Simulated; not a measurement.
# KTbS2, r2SCAN: a self-consistent calculation at fixed positions

Program: an electronic-structure code (development build), plane waves with its own PAW datasets. The cell is strained, with displaced atoms. It was generated, and needn't be a real material.

## Input

Lengths are in Å, energies in eV and positions fractional. Keys for the starting density, mixing and convergence are left out.

```yaml
crystal:
  lattice:
    - [4.078892, 0.002018, -0.006802]
    - [-2.037698, 3.631242, 0.03561]
    - [-2.051109, 1.276693, 7.362638]
  atoms:
    - { symbol: K, position: [0.009107, 0.98886, 0.991348] }
    - { symbol: Tb, position: [0.531114, 0.552974, 0.493946] }
    - { symbol: S, position: [0.247931, 0.750863, 0.69993] }
    - { symbol: S, position: [0.7759, 0.270135, 0.299946] }
kpoints:
  mp_grid: { grid: [5, 5, 3], shift: [0.0, 0.0, 0.5] }
magnetization:
  spin_polarized: true
scf:
  occupations: { method: fermi_dirac }
hamiltonian:
  pseudopotentials: { kind: paw }
  xc: r2scan
basis:
  ecutwfc: 500
```

## Result

- Free energy: -13319.6117 eV per cell, -3329.9029 eV per atom (its zero depends on the PAW datasets)
- Energy extrapolated to zero smearing: -13319.6104 eV per cell
- Valence electrons: 40
- k-points at the start of the run: 38
- Spin: collinear
- Total spin moment of the cell: about 6.0 μB

Electrons near each atom are the smooth valence density's integral over a sphere (radii in Å: K 1.40, Tb 1.40, S 1.32). The spheres may overlap, only waves up to 11 Å⁻¹ are summed, and the values aren't ionic charges. The spin moments are the program's own, from other spheres that don't overlap.

| Atom | Electrons | Spin moment, μB |
|---|---|---|
| K 1 | 7.84 | 0.00 |
| Tb 2 | 16.62 | 5.93 |
| S 3 | 5.39 | -0.01 |
| S 4 | 5.40 | -0.01 |

Long-wave Fourier components of the smooth valence density, as its integral over the cell times exp(-iG·r), in electrons:

| h k l | d, Å | Re | Im |
|---|---|---|---|
| 0 0 1 | 7.348 | -12.4 | -0.21 |
| 0 0 2 | 3.674 | 13.1 | 1.64 |
| 0 1 0 | 3.573 | -6.82 | 4.66 |
| 1 -1 -1 | 3.516 | -5.06 | -2.33 |
| 1 0 0 | 3.516 | -6.17 | 2.11 |
| 0 1 1 | 3.468 | 11.5 | -2.59 |
| 1 0 -1 | 3.380 | 11.4 | -3.04 |
| 1 -1 0 | 3.372 | 11.4 | 1.07 |
| 0 1 -1 | 3.008 | 21.1 | -4.43 |
| 1 -1 -2 | 3.003 | 20.8 | -0.53 |
| 1 0 1 | 2.997 | 21.3 | -2.18 |
| 0 1 2 | 2.828 | -2.85 | 3.46 |
| 1 0 -2 | 2.761 | -3.41 | 1.96 |
| 1 -1 1 | 2.752 | -4.40 | -2.25 |

This state isn't known to be the ground state. An open f shell has many self-consistent states, and a run often ends in a higher one.
